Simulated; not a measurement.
# MnO6MoBa2, r2SCAN: a self-consistent calculation at fixed positions

Program: an electronic-structure code (development build), plane waves with its own PAW datasets. The cell is a slab in vacuum. It was generated, and needn't be a real material.

## Input

Lengths are in Å, energies in eV and positions fractional. Keys for the starting density, mixing and convergence are left out.

```yaml
crystal:
  lattice:
    - [5.673004, 0.0, 0.0]
    - [0.047706, 5.67579, 0.0]
    - [0.0, 0.0, 19.32016079]
  atoms:
    - { symbol: Mn, position: [0.890567, 0.882963, 0.43995493], spin: -4.5 }
    - { symbol: O, position: [0.149562, 0.639794, 0.44839127] }
    - { symbol: O, position: [0.139921, 0.140512, 0.45091718] }
    - { symbol: O, position: [0.611492, 0.161438, 0.451075] }
    - { symbol: O, position: [0.618539, 0.612015, 0.44991286] }
    - { symbol: O, position: [0.870637, 0.905693, 0.56004507] }
    - { symbol: O, position: [0.37864, 0.404161, 0.54479141] }
    - { symbol: Mo, position: [0.378582, 0.392184, 0.44897423], spin: 2.0 }
    - { symbol: Ba, position: [0.385403, 0.882698, 0.54756727] }
    - { symbol: Ba, position: [0.861816, 0.380339, 0.55318998] }
kpoints:
  mp_grid: { grid: [3, 3, 1], shift: [0.0, 0.0, 0.0] }
magnetization:
  spin_polarized: true
scf:
  occupations: { method: fermi_dirac, width: 0.0213 }
hamiltonian:
  pseudopotentials: { kind: paw }
  xc: r2scan
efield:
  axis: 3
  dipole_correction: true
  amplitude: -0.026
basis:
  ecutwfc: 500
```

## Result

- Free energy: -24218.2203 eV per cell, -2421.8220 eV per atom (its zero depends on the PAW datasets)
- Energy extrapolated to zero smearing: -24218.2203 eV per cell
- Valence electrons: 85
- k-points at the start of the run: 5
- Spin: collinear
- Total spin moment of the cell: about -5.0 μB

Electrons near each atom are the smooth valence density's integral over a sphere (radii in Å: Mn 1.40, O 0.95, Mo 1.40, Ba 1.40). The spheres may overlap, only waves up to 11 Å⁻¹ are summed, and the values aren't ionic charges. The spin moments are the program's own, from other spheres that don't overlap.

| Atom | Electrons | Spin moment, μB |
|---|---|---|
| Mn 1 | 14.09 | -3.95 |
| O 2 | 5.74 | -0.01 |
| O 3 | 5.70 | -0.02 |
| O 4 | 5.74 | -0.02 |
| O 5 | 5.74 | -0.01 |
| O 6 | 5.56 | -0.06 |
| O 7 | 5.74 | -0.02 |
| Mo 8 | 13.71 | -0.08 |
| Ba 9 | 7.38 | 0.00 |
| Ba 10 | 7.36 | 0.00 |

Long-wave Fourier components of the smooth valence density, as its integral over the cell times exp(-iG·r), in electrons:

| h k l | d, Å | Re | Im |
|---|---|---|---|
| 0 0 1 | 19.320 | -79.3 | -7.33 |
| 0 0 2 | 9.660 | 63.6 | 13.8 |
| 0 0 3 | 6.440 | -41.4 | -18.5 |
| 0 1 0 | 5.676 | 0.00 | 0.65 |
| 1 0 0 | 5.673 | -0.24 | 0.21 |
| 0 1 1 | 5.446 | 0.85 | -0.33 |
| 0 1 -1 | 5.446 | -0.34 | -0.40 |
| 1 0 1 | 5.443 | -0.15 | -0.32 |
| 1 0 -1 | 5.443 | 1.35 | 0.57 |
| 0 1 2 | 4.894 | -2.00 | -0.43 |
| 0 1 -2 | 4.894 | 0.13 | -0.38 |
| 1 0 2 | 4.892 | -0.29 | -0.15 |
| 1 0 -2 | 4.892 | -2.80 | -1.90 |
| 0 0 4 | 4.830 | 17.2 | 20.9 |

This state isn't known to be the ground state.
